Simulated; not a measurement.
# TaS2Na, PBE: a self-consistent calculation at fixed positions

Program: an electronic-structure code (development build), plane waves with its own PAW datasets. The cell is a known structure type with other elements put in, at an estimated volume. It was generated, and needn't be a real material.

## Input

Lengths are in Å, energies in eV and positions fractional. Keys for the starting density, mixing and convergence are left out.

```yaml
crystal:
  lattice:
    - [1.881028, 3.258035, 0.0]
    - [-1.881028, 3.258035, 0.0]
    - [0.0, -2.17202, 6.290741]
  atoms:
    - { symbol: Ta, position: [0.0, 0.0, 0.0] }
    - { symbol: S, position: [0.25749, 0.25749, 0.77247] }
    - { symbol: S, position: [0.74251, 0.74251, 0.22753] }
    - { symbol: Na, position: [0.5, 0.5, 0.5] }
kpoints:
  mp_grid: { grid: [6, 6, 3], shift: [0.0, 0.0, 0.5] }
magnetization:
  spin_polarized: false
scf:
  occupations: { method: fermi_dirac, width: 0.0758 }
  lower_state_search: "off"
hamiltonian:
  pseudopotentials: { kind: paw }
  xc: pbe
basis:
  ecutwfc: 420
```

## Result

- Free energy: -13226.4601 eV per cell, -3306.6150 eV per atom (its zero depends on the PAW datasets)
- Energy extrapolated to zero smearing: -13226.4410 eV per cell
- Valence electrons: 34
- k-points at the start of the run: 34
- Spin: not polarised

Electrons near each atom are the smooth valence density's integral over a sphere (radii in Å: Ta 1.40, S 1.32, Na 1.40). The spheres may overlap, only waves up to 11 Å⁻¹ are summed, and the values aren't ionic charges.

| Atom | Electrons |
|---|---|
| Ta 1 | 10.98 |
| S 2 | 5.45 |
| S 3 | 5.45 |
| Na 4 | 8.35 |

Long-wave Fourier components of the smooth valence density, as the integral over the cell of the density times exp(-iG·r), in electrons:

| h k l | d, Å | Re | Im |
|---|---|---|---|
| 0 0 1 | 6.291 | 4.05 | 0.00 |
| 1 1 -1 | 3.211 | -0.07 | 0.00 |
| 0 1 0 | 3.211 | -0.07 | 0.00 |
| 1 0 0 | 3.211 | -0.07 | 0.00 |
| 0 0 2 | 3.145 | 8.04 | 0.00 |
| 1 1 0 | 3.080 | 7.91 | 0.00 |
| 0 1 -1 | 3.080 | 7.91 | 0.00 |
| 1 0 -1 | 3.080 | 7.91 | 0.00 |
| 0 1 1 | 2.681 | 16.1 | 0.00 |
| 1 0 1 | 2.681 | 16.1 | 0.00 |
| 1 1 -2 | 2.681 | 16.1 | 0.00 |
| 1 1 1 | 2.466 | -1.88 | 0.00 |
| 0 1 -2 | 2.466 | -1.88 | 0.00 |
| 1 0 -2 | 2.466 | -1.88 | 0.00 |

This state isn't known to be the ground state.
